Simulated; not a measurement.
# B2Al3Lu, LDA: a self-consistent calculation at fixed positions

Program: an electronic-structure code (development build), plane waves with its own PAW datasets. The cell is a known structure type with other elements put in, at an estimated volume. It was generated, and needn't be a real material.

## Input

Lengths are in Å, energies in eV and positions fractional. Keys for the starting density, mixing and convergence are left out.

```yaml
crystal:
  lattice:
    - [5.517346, 0.0, 0.0]
    - [-2.758673, 4.778163, 0.0]
    - [0.0, 0.0, 3.099019]
  atoms:
    - { symbol: B, position: [0.3333, 0.6667, 0.0] }
    - { symbol: B, position: [0.6666, 0.3333, 0.0] }
    - { symbol: Al, position: [0.5, 0.0, 0.5] }
    - { symbol: Al, position: [0.5, 0.5, 0.5] }
    - { symbol: Al, position: [0.0, 0.5, 0.5] }
    - { symbol: Lu, position: [0.0, 0.0, 0.0] }
kpoints:
  mp_grid: { grid: [4, 4, 6], shift: [0.0, 0.0, 0.0] }
magnetization:
  spin_polarized: false
scf:
  occupations: { method: fermi_dirac, width: 0.0205 }
  lower_state_search: "off"
hamiltonian:
  pseudopotentials: { kind: paw }
  xc: lda
basis:
  ecutwfc: 420
```

## Result

- Free energy: -16330.8877 eV per cell, -2721.8146 eV per atom (its zero depends on the PAW datasets)
- Energy extrapolated to zero smearing: -16330.8849 eV per cell
- Valence electrons: 40
- k-points at the start of the run: 28
- Spin: not polarised

Electrons near each atom are the smooth valence density's integral over a sphere (radii in Å: B 1.15, Al 1.40, Lu 1.40). The spheres may overlap, only waves up to 11 Å⁻¹ are summed, and the values aren't ionic charges.

| Atom | Electrons |
|---|---|
| B 1 | 2.91 |
| B 2 | 2.91 |
| Al 3 | 2.56 |
| Al 4 | 2.56 |
| Al 5 | 2.56 |
| Lu 6 | 22.99 |

Long-wave Fourier components of the smooth valence density, as its integral over the cell times exp(-iG·r), in electrons:

| h k l | d, Å | Re | Im |
|---|---|---|---|
| 0 1 0 | 4.778 | 17.2 | 0.00 |
| 1 0 0 | 4.778 | 17.2 | 0.00 |
| 1 -1 0 | 4.778 | 17.2 | 0.00 |
| 0 0 1 | 3.099 | 18.6 | 0.00 |
| 1 1 0 | 2.759 | 18.6 | 0.00 |
| 1 -2 0 | 2.759 | 18.6 | 0.00 |
| 2 -1 0 | 2.759 | 18.6 | 0.00 |
| 0 1 1 | 2.600 | 14.7 | 0.00 |
| 0 1 -1 | 2.600 | 14.7 | 0.00 |
| 1 0 1 | 2.600 | 14.7 | 0.00 |
| 1 0 -1 | 2.600 | 14.7 | 0.00 |
| 1 -1 1 | 2.600 | 14.7 | 0.00 |
| 1 -1 -1 | 2.600 | 14.7 | 0.00 |
| 0 2 0 | 2.389 | 14.0 | 0.00 |

This state isn't known to be the ground state.
